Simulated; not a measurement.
# VRe, r2SCAN0: a self-consistent calculation at fixed positions

Program: an electronic-structure code (development build), plane waves with its own PAW datasets. The system is an isolated atom, molecule or cluster in a periodic box.

## Input

Lengths are in Å, energies in eV and positions fractional. Keys for the starting density, mixing and convergence are left out.

```yaml
crystal:
  lattice:
    - [10.021146, 0.0, 0.0]
    - [0.0, 11.574136, 0.0]
    - [0.0, 0.0, 13.716448]
  atoms:
    - { symbol: V, position: [0.484699383, 0.574697831, 0.626016482], spin: 3.0 }
    - { symbol: Re, position: [0.515300617, 0.425302169, 0.373983518], spin: -5.0 }
kpoints:
  mp_grid: { grid: [1, 1, 1], shift: [0, 0, 0] }
magnetization:
  spin_polarized: true
scf:
  occupations: { method: fermi_dirac }
hamiltonian:
  pseudopotentials: { kind: paw }
  xc: r2scan0
basis:
  ecutwfc: 500
```

## Result

- Free energy: -13782.0155 eV per cell, -6891.0077 eV per atom (its zero depends on the PAW datasets)
- Energy extrapolated to zero smearing: -13782.0155 eV per cell
- Valence electrons: 28
- k-points at the start of the run: 1
- Spin: collinear
- Total spin moment of the cell: about 0.0 μB

Electrons near each atom are the smooth valence density's integral over a sphere (radii in Å: V 1.40, Re 1.40). The spheres may overlap, only waves up to 11 Å⁻¹ are summed, and the values aren't ionic charges. The spin moments are the program's own, from other spheres that don't overlap.

| Atom | Electrons | Spin moment, μB |
|---|---|---|
| V 1 | 11.70 | 4.20 |
| Re 2 | 12.94 | -4.77 |

Long-wave Fourier components of the smooth valence density, as its integral over the cell times exp(-iG·r), in electrons:

| h k l | d, Å | Re | Im |
|---|---|---|---|
| 0 0 1 | 13.716 | -19.1 | -1.38 |
| 0 1 0 | 11.574 | -23.9 | -0.84 |
| 1 0 0 | 10.021 | -26.3 | 0.17 |
| 0 1 1 | 8.846 | 7.94 | 1.62 |
| 0 1 -1 | 8.846 | 24.6 | -0.53 |
| 1 0 1 | 8.092 | 19.7 | 1.00 |
| 1 0 -1 | 8.092 | 16.2 | -1.22 |
| 1 1 0 | 7.576 | 23.6 | 0.55 |
| 1 -1 0 | 7.576 | 21.4 | -0.80 |
| 0 0 2 | 6.858 | -0.27 | 1.45 |
| 1 1 1 | 6.632 | -9.75 | -1.24 |
| 1 1 -1 | 6.632 | -22.5 | 0.55 |
| 1 -1 1 | 6.632 | -24.0 | -0.30 |
| 1 -1 -1 | 6.632 | -5.26 | 1.33 |

This state isn't known to be the ground state.
